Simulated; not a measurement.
# Cl8Zr2, r2SCAN0: a self-consistent calculation at fixed positions

Program: an electronic-structure code (development build), plane waves with its own PAW datasets. The cell matches entry 1537550 of the Crystallography Open Database, at 1.038 times its volume per atom.

## Input

Lengths are in Å, energies in eV and positions fractional. Keys for the starting density, mixing and convergence are left out.

```yaml
crystal:
  lattice:
    - [6.441291, 0.0, 0.0]
    - [0.0, 7.500494, 0.0]
    - [-2.093799, 0.0, 5.978948]
  atoms:
    - { symbol: Cl, position: [0.2263, 0.1076, 0.9978] }
    - { symbol: Cl, position: [0.7737, 0.1076, 0.5022] }
    - { symbol: Cl, position: [0.7737, 0.8924, 0.0022] }
    - { symbol: Cl, position: [0.2263, 0.8924, 0.4978] }
    - { symbol: Zr, position: [0.0, 0.1641, 0.25] }
    - { symbol: Zr, position: [0.0, 0.8359, 0.75] }
    - { symbol: Cl, position: [0.7448, 0.3629, 0.0205] }
    - { symbol: Cl, position: [0.2552, 0.3629, 0.4795] }
    - { symbol: Cl, position: [0.2552, 0.6371, 0.9795] }
    - { symbol: Cl, position: [0.7448, 0.6371, 0.5205] }
kpoints:
  mp_grid: { grid: [2, 2, 2], shift: [0, 0, 0] }
magnetization:
  spin_polarized: false
scf:
  occupations: { method: fermi_dirac, width: 0.0149 }
hamiltonian:
  pseudopotentials: { kind: paw }
  xc: r2scan0
basis:
  ecutwfc: 500
```

## Result

The hybrid ran on the mesh above. Its free energy and density were then corrected to a 3×3×3 mesh, by adding the change that an r2SCAN run showed between the two meshes.

- Free energy: -17076.6653 eV per cell, -1707.6665 eV per atom (its zero depends on the PAW datasets)
- Valence electrons: 80
- k-points at the start of the run: 8
- Spin: not polarised

Electrons near each atom are the smooth valence density's integral over a sphere (radii in Å: Cl 1.28, Zr 1.40). The spheres may overlap, only waves up to 11 Å⁻¹ are summed, and the values aren't ionic charges.

| Atom | Electrons |
|---|---|
| Cl 1 | 6.27 |
| Cl 2 | 6.27 |
| Cl 3 | 6.27 |
| Cl 4 | 6.27 |
| Zr 5 | 9.85 |
| Zr 6 | 9.85 |
| Cl 7 | 6.25 |
| Cl 8 | 6.25 |
| Cl 9 | 6.25 |
| Cl 10 | 6.25 |

Long-wave Fourier components of the smooth valence density, as its integral over the cell times exp(-iG·r), in electrons:

| h k l | d, Å | Re | Im |
|---|---|---|---|
| 0 1 0 | 7.500 | 13.6 | 0.00 |
| 1 0 0 | 6.079 | 21.7 | 0.00 |
| 1 1 0 | 4.723 | 11.4 | 0.00 |
| 1 -1 0 | 4.723 | 11.4 | 0.00 |
| 0 1 1 | 4.675 | -16.1 | 0.00 |
| 0 1 -1 | 4.675 | 16.1 | 0.00 |
| 1 1 -1 | 4.279 | 16.2 | 0.00 |
| 1 -1 -1 | 4.279 | -16.2 | 0.00 |
| 0 2 0 | 3.750 | -5.72 | 0.00 |
| 1 1 1 | 3.315 | -8.49 | 0.00 |
| 1 -1 1 | 3.315 | 8.49 | 0.00 |
| 1 2 0 | 3.192 | -5.17 | 0.00 |
| 1 -2 0 | 3.192 | -5.17 | 0.00 |
| 0 2 1 | 3.177 | -8.51 | 0.00 |

This state isn't known to be the ground state.
